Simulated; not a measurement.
# CeIn, r2SCAN +U: a self-consistent calculation at fixed positions

Program: an electronic-structure code (development build), plane waves with its own PAW datasets. The cell is a known structure type with other elements put in, at an estimated volume. It was generated, and needn't be a real material.

## Input

Lengths are in Å, energies in eV and positions fractional. Keys for the starting density, mixing and convergence are left out.

```yaml
crystal:
  lattice:
    - [0.0, 3.095717, 3.095717]
    - [3.095717, 0.0, 3.095717]
    - [3.095717, 3.095717, 0.0]
  atoms:
    - { symbol: Ce, position: [0.0, 0.0, 0.0] }
    - { symbol: In, position: [0.5, 0.5, 0.5] }
kpoints:
  mp_grid: { grid: [5, 5, 5], shift: [0.0, 0.0, 0.0] }
magnetization:
  spin_polarized: false
scf:
  occupations: { method: fermi_dirac, width: 0.021 }
hamiltonian:
  pseudopotentials: { kind: paw }
  xc: r2scan
  hubbard:
    projectors: all-electron-ortho-atomic
    sites: [{ species: Ce, l: f, u_eff: 5.2 }]
basis:
  ecutwfc: 500
```

## Result

- Free energy: -12199.7056 eV per cell, -6099.8528 eV per atom (its zero depends on the PAW datasets)
- Energy extrapolated to zero smearing: -12199.7000 eV per cell
- Valence electrons: 25
- k-points at the start of the run: 63 (the crystal's symmetry wasn't imposed)
- Spin: not polarised

Electrons near each atom are the smooth valence density's integral over a sphere (radii in Å: Ce 1.40, In 1.40). The spheres may overlap, only waves up to 11 Å⁻¹ are summed, and the values aren't ionic charges.

| Atom | Electrons |
|---|---|
| Ce 1 | 9.24 |
| In 2 | 11.67 |

Eigenvalues of the Hubbard occupation matrices (for one spin):

- Ce 1 4f: 0.00 0.00 0.00 0.00 0.01 0.01 0.31

Long-wave Fourier components of the smooth valence density, as its integral over the cell times exp(-iG·r), in electrons:

| h k l | d, Å | Re | Im |
|---|---|---|---|
| 0 0 1 | 3.575 | -2.95 | 0.00 |
| 0 1 0 | 3.575 | -2.95 | 0.00 |
| 1 0 0 | 3.575 | -2.95 | 0.00 |
| 1 1 1 | 3.575 | -2.95 | 0.00 |
| 0 1 1 | 3.096 | 12.3 | 0.00 |
| 1 0 1 | 3.096 | 12.3 | 0.00 |
| 1 1 0 | 3.096 | 12.3 | 0.00 |
| 0 1 -1 | 2.189 | 7.41 | 0.00 |
| 1 0 -1 | 2.189 | 7.41 | 0.00 |
| 1 1 2 | 2.189 | 7.41 | 0.00 |
| 1 2 1 | 2.189 | 7.43 | 0.00 |
| 1 -1 0 | 2.189 | 7.43 | 0.00 |
| 2 1 1 | 2.189 | 7.43 | 0.00 |
| 0 1 2 | 1.867 | -3.23 | 0.00 |

This state isn't known to be the ground state.
